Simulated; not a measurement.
# CdMgC2O6, a composed functional: a self-consistent calculation at fixed positions

Program: an electronic-structure code (development build), plane waves with its own PAW datasets. The cell is disordered. It was generated, and needn't be a real material.

## Input

Lengths are in Å, energies in eV and positions fractional. Keys for the starting density, mixing and convergence are left out.

```yaml
crystal:
  lattice:
    - [4.472018, -0.898978, -0.344199]
    - [-0.307605, 4.883576, -0.436336]
    - [0.033872, 0.962872, 4.967385]
  atoms:
    - { symbol: Cd, position: [0.04246, 0.714289, 0.955586] }
    - { symbol: Mg, position: [0.923344, 0.111759, 0.483864] }
    - { symbol: C, position: [0.47896, 0.559794, 0.78952] }
    - { symbol: C, position: [0.611596, 0.305011, 0.102842] }
    - { symbol: O, position: [0.516838, 0.13352, 0.756171] }
    - { symbol: O, position: [0.326003, 0.515731, 0.339763] }
    - { symbol: O, position: [0.58777, 0.896056, 0.091343] }
    - { symbol: O, position: [0.318629, 0.82945, 0.531261] }
    - { symbol: O, position: [0.16282, 0.217886, 0.060714] }
    - { symbol: O, position: [0.758056, 0.623188, 0.358906] }
kpoints:
  mp_grid: { grid: [4, 4, 4], shift: [0.0, 0.5, 0.5] }
magnetization:
  spin_polarized: false
scf:
  occupations: { method: fermi_dirac }
  lower_state_search: "off"
hamiltonian:
  pseudopotentials: { kind: paw }
  xc: { exchange: { rpbe: 0.73, rpw86: 0.27 }, correlation: lda }
basis:
  ecutwfc: 420
```

## Result

- Free energy: -14226.8145 eV per cell, -1422.6815 eV per atom (its zero depends on the PAW datasets)
- Energy extrapolated to zero smearing: -14226.7259 eV per cell
- Valence electrons: 74
- k-points at the start of the run: 32
- Spin: not polarised

Electrons near each atom are the smooth valence density's integral over a sphere (radii in Å: Cd 1.40, Mg 1.40, C 1.06, O 0.95). The spheres may overlap, only waves up to 11 Å⁻¹ are summed, and the values aren't ionic charges.

| Atom | Electrons |
|---|---|
| Cd 1 | 18.54 |
| Mg 2 | 8.58 |
| C 3 | 3.10 |
| C 4 | 3.17 |
| O 5 | 5.41 |
| O 6 | 5.35 |
| O 7 | 5.38 |
| O 8 | 5.38 |
| O 9 | 5.43 |
| O 10 | 5.39 |

Long-wave Fourier components of the smooth valence density, as its integral over the cell times exp(-iG·r), in electrons:

| h k l | d, Å | Re | Im |
|---|---|---|---|
| 0 0 1 | 5.017 | 9.47 | -2.26 |
| 0 1 0 | 4.742 | 0.99 | 12.1 |
| 1 0 0 | 4.414 | 6.49 | -4.32 |
| 1 -1 0 | 3.709 | -3.51 | -4.07 |
| 0 1 1 | 3.589 | -4.72 | 13.0 |
| 1 0 -1 | 3.458 | 3.67 | -3.81 |
| 0 1 -1 | 3.319 | -2.18 | 3.81 |
| 1 -1 -1 | 3.188 | -13.6 | -6.36 |
| 1 0 1 | 3.186 | 9.18 | -4.29 |
| 1 1 0 | 2.900 | 2.83 | 9.46 |
| 1 -1 1 | 2.812 | 3.43 | -21.4 |
| 1 1 -1 | 2.518 | -6.02 | 11.4 |
| 0 0 2 | 2.508 | 17.0 | 6.62 |
| 1 1 1 | 2.504 | -17.2 | 15.3 |

This state isn't known to be the ground state.
